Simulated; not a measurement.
# OI2, HSE06: a self-consistent calculation at fixed positions

Program: an electronic-structure code (development build), plane waves with its own PAW datasets. The system is an isolated atom, molecule or cluster in a periodic box.

## Input

Lengths are in Å, energies in eV and positions fractional. Keys for the starting density, mixing and convergence are left out.

```yaml
crystal:
  lattice:
    - [11.289594, 0.0, 0.0]
    - [0.0, 11.289594, 0.0]
    - [0.0, 0.0, 11.289594]
  atoms:
    - { symbol: O, position: [0.5, 0.5, 0.5] }
    - { symbol: I, position: [0.646818691, 0.5, 0.601852607] }
    - { symbol: I, position: [0.353181309, 0.5, 0.601852607] }
  symmetry: { detect: false, time_reversal: true }
kpoints:
  mp_grid: { grid: [1, 1, 1], shift: [0, 0, 0] }
magnetization:
  spin_polarized: true
scf:
  occupations: { method: cold, width: 0.0194 }
hamiltonian:
  pseudopotentials: { kind: paw }
  xc: hse06
total_charge: -1
basis:
  ecutwfc: 420
```

## Result

- Free energy: -15601.7645 eV per cell, -5200.5882 eV per atom (its zero depends on the PAW datasets)
- Valence electrons: 41
- k-points at the start of the run: 1
- Spin: collinear
- Total spin moment of the cell: about 1.0 μB

Electrons near each atom are the smooth valence density's integral over a sphere (radii in Å: O 0.95, I 1.40). The spheres may overlap, only waves up to 11 Å⁻¹ are summed, and the values aren't ionic charges. The spin moments are the program's own, from other spheres that don't overlap.

| Atom | Electrons | Spin moment, μB |
|---|---|---|
| O 1 | 5.62 | 0.25 |
| I 2 | 15.16 | 0.06 |
| I 3 | 15.16 | 0.06 |

Long-wave Fourier components of the smooth valence density, as its integral over the cell times exp(-iG·r), in electrons:

| h k l | d, Å | Re | Im |
|---|---|---|---|
| 0 0 1 | 11.290 | -32.6 | 19.7 |
| 0 1 0 | 11.290 | -39.1 | 0.00 |
| 1 0 0 | 11.290 | -26.0 | 0.00 |
| 0 1 1 | 7.983 | 31.2 | -18.8 |
| 0 1 -1 | 7.983 | 31.2 | 18.8 |
| 1 0 1 | 7.983 | 21.1 | -11.4 |
| 1 0 -1 | 7.983 | 21.1 | 11.4 |
| 1 1 0 | 7.983 | 24.9 | 0.00 |
| 1 -1 0 | 7.983 | 24.9 | 0.00 |
| 1 1 1 | 6.518 | -20.2 | 10.9 |
| 1 1 -1 | 6.518 | -20.2 | -10.9 |
| 1 -1 1 | 6.518 | -20.2 | 10.9 |
| 1 -1 -1 | 6.518 | -20.2 | -10.9 |
| 0 0 2 | 5.645 | 13.8 | -27.6 |

This state isn't known to be the ground state.
